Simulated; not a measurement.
# Mo2Rh6, a composed functional: a self-consistent calculation at fixed positions

Program: an electronic-structure code (development build), plane waves with its own PAW datasets. The cell is a slab in vacuum. It was generated, and needn't be a real material.

## Input

Lengths are in Å, energies in eV and positions fractional. Keys for the starting density, mixing and convergence are left out.

```yaml
crystal:
  lattice:
    - [5.257506, 0.0, 0.0]
    - [-0.015854, 4.3453, 0.0]
    - [0.0, 0.0, 20.38287]
  atoms:
    - { symbol: Mo, position: [0.768258, 0.269426, 0.57203706] }
    - { symbol: Mo, position: [0.777827, 0.737446, 0.41934993] }
    - { symbol: Rh, position: [0.001331, 0.259777, 0.46442956] }
    - { symbol: Rh, position: [0.015976, 0.761388, 0.54064233] }
    - { symbol: Rh, position: [0.252334, 0.278106, 0.58298316] }
    - { symbol: Rh, position: [0.522058, 0.765099, 0.54181402] }
    - { symbol: Rh, position: [0.508165, 0.25799, 0.46286367] }
    - { symbol: Rh, position: [0.249555, 0.730071, 0.41701684] }
kpoints:
  mp_grid: { grid: [4, 4, 1], shift: [0.5, 0.5, 0.0] }
magnetization:
  spin_polarized: false
scf:
  occupations: { method: cold, width: 0.0453 }
  lower_state_search: "off"
hamiltonian:
  pseudopotentials: { kind: paw }
  xc: { exchange: pbe, correlation: none }
efield:
  axis: 3
  dipole_correction: true
basis:
  ecutwfc: 420
```

## Result

- Free energy: -47814.0241 eV per cell, -5976.7530 eV per atom (its zero depends on the PAW datasets)
- Energy extrapolated to zero smearing: -47814.0229 eV per cell
- Valence electrons: 130
- k-points at the start of the run: 8
- Spin: not polarised

Electrons near each atom are the smooth valence density's integral over a sphere (radii in Å: Mo 1.40, Rh 1.40). The spheres may overlap, only waves up to 11 Å⁻¹ are summed, and the values aren't ionic charges.

| Atom | Electrons |
|---|---|
| Mo 1 | 12.76 |
| Mo 2 | 12.55 |
| Rh 3 | 16.54 |
| Rh 4 | 16.48 |
| Rh 5 | 16.26 |
| Rh 6 | 16.42 |
| Rh 7 | 16.40 |
| Rh 8 | 16.23 |

Long-wave Fourier components of the smooth valence density, as its integral over the cell times exp(-iG·r), in electrons:

| h k l | d, Å | Re | Im |
|---|---|---|---|
| 0 0 1 | 20.383 | -119 | 0.34 |
| 0 0 2 | 10.191 | 88.8 | -0.95 |
| 0 0 3 | 6.794 | -49.2 | 1.85 |
| 1 0 0 | 5.258 | 3.14 | -5.62 |
| 0 0 4 | 5.096 | 10.6 | -2.78 |
| 1 0 1 | 5.091 | -2.38 | 3.81 |
| 1 0 -1 | 5.091 | -3.25 | 4.72 |
| 1 0 2 | 4.672 | 1.42 | -0.05 |
| 1 0 -2 | 4.672 | 2.48 | -1.50 |
| 0 1 0 | 4.345 | -5.36 | 0.12 |
| 0 1 1 | 4.250 | 13.9 | 0.78 |
| 0 1 -1 | 4.250 | -4.74 | -0.09 |
| 1 0 3 | 4.158 | -0.73 | -4.16 |
| 1 0 -3 | 4.158 | -0.97 | -2.70 |

This state isn't known to be the ground state.
